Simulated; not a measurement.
# W2BiCuO8Pd, r2SCAN: a self-consistent calculation at fixed positions

Program: an electronic-structure code (development build), plane waves with its own PAW datasets. The cell is a crystal's, with a point defect. It was generated, and needn't be a real material.

## Input

Lengths are in Å, energies in eV and positions fractional. Keys for the starting density, mixing and convergence are left out.

```yaml
crystal:
  lattice:
    - [6.207078, 0.03463, 0.001911]
    - [-2.122084, 5.850738, -0.005137]
    - [-0.176573, -2.160211, 4.723809]
  atoms:
    - { symbol: W, position: [0.046192, 0.622467, 0.403621] }
    - { symbol: W, position: [0.381347, 0.586731, 0.896975] }
    - { symbol: Bi, position: [0.7126, 0.091323, 0.64729] }
    - { symbol: Cu, position: [0.21727, 0.096492, 0.137228] }
    - { symbol: O, position: [0.162097, 0.791118, 0.18873] }
    - { symbol: O, position: [0.940556, 0.846689, 0.618715] }
    - { symbol: O, position: [0.796738, 0.371458, 0.114598] }
    - { symbol: O, position: [0.206538, 0.39507, 0.103271] }
    - { symbol: O, position: [0.497913, 0.363213, 0.648417] }
    - { symbol: O, position: [0.649655, 0.811592, 0.093701] }
    - { symbol: O, position: [0.04456, 0.408251, 0.614782] }
    - { symbol: O, position: [0.372287, 0.792906, 0.686461] }
    - { symbol: Pd, position: [0.581793, 0.549509, 0.384846] }
kpoints:
  mp_grid: { grid: [3, 4, 4], shift: [0.5, 0.5, 0.0] }
magnetization:
  spin_polarized: false
scf:
  occupations: { method: fermi_dirac, width: 0.0405 }
  lower_state_search: "off"
hamiltonian:
  pseudopotentials: { kind: paw }
  xc: r2scan
basis:
  ecutwfc: 500
```

## Result

- Free energy: -51368.9850 eV per cell, -3951.4604 eV per atom (its zero depends on the PAW datasets)
- Energy extrapolated to zero smearing: -51368.9850 eV per cell
- Valence electrons: 128
- k-points at the start of the run: 24
- Spin: not polarised

Electrons near each atom are the smooth valence density's integral over a sphere (radii in Å: W 1.40, Bi 1.40, Cu 1.40, O 0.95, Pd 1.40). The spheres may overlap, only waves up to 11 Å⁻¹ are summed, and the values aren't ionic charges.

| Atom | Electrons |
|---|---|
| W 1 | 13.54 |
| W 2 | 13.35 |
| Bi 3 | 12.48 |
| Cu 4 | 18.51 |
| O 5 | 5.82 |
| O 6 | 5.82 |
| O 7 | 5.74 |
| O 8 | 5.77 |
| O 9 | 5.73 |
| O 10 | 5.79 |
| O 11 | 5.73 |
| O 12 | 5.78 |
| Pd 13 | 17.49 |

Long-wave Fourier components of the smooth valence density, as its integral over the cell times exp(-iG·r), in electrons:

| h k l | d, Å | Re | Im |
|---|---|---|---|
| 1 0 0 | 5.743 | -6.61 | -12.3 |
| 0 1 0 | 5.330 | -16.2 | 7.48 |
| 1 -1 0 | 4.949 | 8.83 | 1.08 |
| 0 0 1 | 4.722 | -5.49 | -11.8 |
| 0 1 -1 | 4.615 | 10.1 | -13.0 |
| 1 0 -1 | 4.038 | 9.20 | -12.4 |
| 1 -1 1 | 3.880 | -14.2 | -8.63 |
| 1 1 -1 | 3.369 | 15.9 | -25.3 |
| 1 0 1 | 3.352 | -11.7 | -27.1 |
| 1 1 0 | 3.329 | 9.71 | -5.14 |
| 1 -1 -1 | 3.087 | 26.4 | 17.5 |
| 2 -1 0 | 3.056 | -24.5 | -16.1 |
| 0 1 1 | 2.973 | 10.6 | -3.88 |
| 1 -2 1 | 2.959 | 25.0 | -19.5 |

This state isn't known to be the ground state.
